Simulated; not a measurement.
# Mg2Sb2Sr, a composed functional: a self-consistent calculation at fixed positions

Program: an electronic-structure code (development build), plane waves with its own PAW datasets. The cell is strained, with displaced atoms. It was generated, and needn't be a real material.

## Input

Lengths are in Å, energies in eV and positions fractional. Keys for the starting density, mixing and convergence are left out.

```yaml
crystal:
  lattice:
    - [4.670872, -0.055124, -0.101613]
    - [-2.383175, 4.102401, -0.013301]
    - [-0.169283, -0.123323, 7.668672]
  atoms:
    - { symbol: Mg, position: [0.315421, 0.673239, 0.61291] }
    - { symbol: Mg, position: [0.637424, 0.319742, 0.332395] }
    - { symbol: Sb, position: [0.392363, 0.682875, 0.252667] }
    - { symbol: Sb, position: [0.74926, 0.365017, 0.75367] }
    - { symbol: Sr, position: [0.999344, 0.000887, 0.031031] }
kpoints:
  mp_grid: { grid: [5, 5, 3], shift: [0.0, 0.5, 0.0] }
magnetization:
  spin_polarized: false
scf:
  occupations: { method: fermi_dirac }
  lower_state_search: "off"
hamiltonian:
  pseudopotentials: { kind: paw }
  xc: { exchange: { rpbe: 0.19, rpw86: 0.81 }, correlation: pbe }
basis:
  ecutwfc: 420
```

## Result

- Free energy: -20497.0165 eV per cell, -4099.4033 eV per atom (its zero depends on the PAW datasets)
- Energy extrapolated to zero smearing: -20497.0138 eV per cell
- Valence electrons: 60
- k-points at the start of the run: 38
- Spin: not polarised

Electrons near each atom are the smooth valence density's integral over a sphere (radii in Å: Mg 1.40, Sb 1.40, Sr 1.40). The spheres may overlap, only waves up to 11 Å⁻¹ are summed, and the values aren't ionic charges.

| Atom | Electrons |
|---|---|
| Mg 1 | 8.95 |
| Mg 2 | 8.99 |
| Sb 3 | 13.42 |
| Sb 4 | 13.26 |
| Sr 5 | 8.08 |

Long-wave Fourier components of the smooth valence density, as its integral over the cell times exp(-iG·r), in electrons:

| h k l | d, Å | Re | Im |
|---|---|---|---|
| 0 0 1 | 7.660 | -3.12 | -3.55 |
| 1 -1 0 | 4.093 | -13.2 | 2.44 |
| 0 1 0 | 4.072 | -12.8 | 1.64 |
| 1 0 0 | 4.007 | -10.8 | 2.94 |
| 0 0 2 | 3.830 | -18.8 | -2.44 |
| 0 1 -1 | 3.645 | 2.93 | 1.11 |
| 1 -1 -1 | 3.644 | 3.58 | 5.26 |
| 1 0 -1 | 3.632 | 17.6 | -6.51 |
| 1 -1 1 | 3.576 | 17.3 | -7.86 |
| 0 1 1 | 3.548 | 16.2 | -5.16 |
| 1 0 1 | 3.474 | 3.28 | 11.8 |
| 1 0 -2 | 2.847 | 23.6 | -3.69 |
| 0 1 -2 | 2.837 | 2.64 | 4.07 |
| 1 -1 -2 | 2.829 | 2.51 | 1.63 |

This state isn't known to be the ground state.
